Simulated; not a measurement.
# Zn2Li2, r2SCAN: a self-consistent calculation at fixed positions

Program: an electronic-structure code (development build), plane waves with its own PAW datasets. The cell is a crystal's, with a point defect. It was generated, and needn't be a real material.

## Input

Lengths are in Å, energies in eV and positions fractional. Keys for the starting density, mixing and convergence are left out.

```yaml
crystal:
  lattice:
    - [-0.036826, 3.199526, 3.14996]
    - [3.057101, -0.081082, 3.194216]
    - [2.955121, 3.141803, 0.020897]
  atoms:
    - { symbol: Zn, position: [0.486155, 0.498606, 0.511717] }
    - { symbol: Li, position: [0.709981, 0.74288, 0.789966] }
    - { symbol: Li, position: [0.991441, 0.963796, 0.034068] }
    - { symbol: Zn, position: [0.280229, 0.26884, 0.209901] }
kpoints:
  mp_grid: { grid: [5, 5, 5], shift: [0.5, 0.5, 0.0] }
magnetization:
  spin_polarized: false
scf:
  occupations: { method: fermi_dirac, width: 0.1242 }
  lower_state_search: "off"
hamiltonian:
  pseudopotentials: { kind: paw }
  xc: r2scan
basis:
  ecutwfc: 500
```

## Result

- Free energy: -7062.2815 eV per cell, -1765.5704 eV per atom (its zero depends on the PAW datasets)
- Energy extrapolated to zero smearing: -7062.2532 eV per cell
- Valence electrons: 30
- k-points at the start of the run: 63
- Spin: not polarised

Electrons near each atom are the smooth valence density's integral over a sphere (radii in Å: Zn 1.40, Li 1.40). The spheres may overlap, only waves up to 11 Å⁻¹ are summed, and the values aren't ionic charges.

| Atom | Electrons |
|---|---|
| Zn 1 | 11.23 |
| Li 2 | 2.73 |
| Li 3 | 2.75 |
| Zn 4 | 11.24 |

Long-wave Fourier components of the smooth valence density, as its integral over the cell times exp(-iG·r), in electrons:

| h k l | d, Å | Re | Im |
|---|---|---|---|
| 0 1 0 | 3.702 | -8.57 | -6.84 |
| 1 0 0 | 3.632 | -9.50 | -7.84 |
| 1 1 1 | 3.576 | -6.58 | 7.12 |
| 0 0 1 | 3.541 | -4.37 | -6.70 |
| 1 0 1 | 3.209 | -0.01 | -0.74 |
| 1 1 0 | 3.161 | 0.39 | 3.45 |
| 0 1 1 | 3.022 | 0.10 | -1.28 |
| 0 1 -1 | 2.259 | 16.4 | -0.83 |
| 1 -1 0 | 2.250 | 17.0 | 0.10 |
| 2 1 1 | 2.244 | 16.7 | -0.30 |
| 1 2 1 | 2.207 | 16.6 | -0.40 |
| 1 0 -1 | 2.162 | 15.6 | -0.67 |
| 1 1 2 | 2.153 | 16.3 | 0.43 |
| 1 -1 1 | 1.954 | -3.68 | -5.24 |

This state isn't known to be the ground state.
